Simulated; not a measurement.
# CaAl2Pr2, r2SCAN: a self-consistent calculation at fixed positions

Program: an electronic-structure code (development build), plane waves with its own PAW datasets. The cell is a known structure type with other elements put in, at an estimated volume. It was generated, and needn't be a real material.

## Input

Lengths are in Å, energies in eV and positions fractional. Keys for the starting density, mixing and convergence are left out.

```yaml
crystal:
  lattice:
    - [4.494147, 0.0, 0.0]
    - [-2.247073, 3.89205, 0.0]
    - [0.0, 0.0, 7.723639]
  atoms:
    - { symbol: Ca, position: [0.0, 0.0, 0.0] }
    - { symbol: Al, position: [0.3333, 0.6667, 0.6293] }
    - { symbol: Al, position: [0.6667, 0.3333, 0.3707] }
    - { symbol: Pr, position: [0.3333, 0.6667, 0.26217] }
    - { symbol: Pr, position: [0.6667, 0.3333, 0.73783] }
kpoints:
  mp_grid: { grid: [5, 5, 3], shift: [0.0, 0.0, 0.5] }
magnetization:
  spin_polarized: false
scf:
  occupations: { method: gaussian, width: 0.1672 }
  lower_state_search: standard
hamiltonian:
  pseudopotentials: { kind: paw }
  xc: r2scan
basis:
  ecutwfc: 500
```

## Result

- Free energy: -16794.1895 eV per cell, -3358.8379 eV per atom (its zero depends on the PAW datasets)
- Energy extrapolated to zero smearing: -16794.0164 eV per cell
- Valence electrons: 42
- k-points at the start of the run: 24
- Spin: not polarised

Electrons near each atom are the smooth valence density's integral over a sphere (radii in Å: Ca 1.40, Al 1.40, Pr 1.40). The spheres may overlap, only waves up to 11 Å⁻¹ are summed, and the values aren't ionic charges.

| Atom | Electrons |
|---|---|
| Ca 1 | 8.49 |
| Al 2 | 2.23 |
| Al 3 | 2.23 |
| Pr 4 | 10.64 |
| Pr 5 | 10.64 |

Long-wave Fourier components of the smooth valence density, as its integral over the cell times exp(-iG·r), in electrons:

| h k l | d, Å | Re | Im |
|---|---|---|---|
| 0 0 1 | 7.724 | 3.75 | 0.00 |
| 1 0 0 | 3.892 | -1.95 | 0.00 |
| 0 1 0 | 3.892 | -1.95 | 0.00 |
| 1 -1 0 | 3.892 | -1.96 | 0.00 |
| 0 0 2 | 3.862 | -8.37 | 0.00 |
| 1 0 1 | 3.476 | -3.13 | 0.00 |
| 1 0 -1 | 3.476 | 17.6 | 0.00 |
| 0 1 1 | 3.476 | 17.6 | 0.00 |
| 0 1 -1 | 3.476 | -3.13 | 0.00 |
| 1 -1 1 | 3.476 | 17.6 | 0.00 |
| 1 -1 -1 | 3.476 | -3.12 | 0.00 |
| 1 0 2 | 2.741 | 10.8 | 0.00 |
| 1 0 -2 | 2.741 | 8.99 | 0.00 |
| 0 1 2 | 2.741 | 8.99 | 0.00 |

This state isn't known to be the ground state.
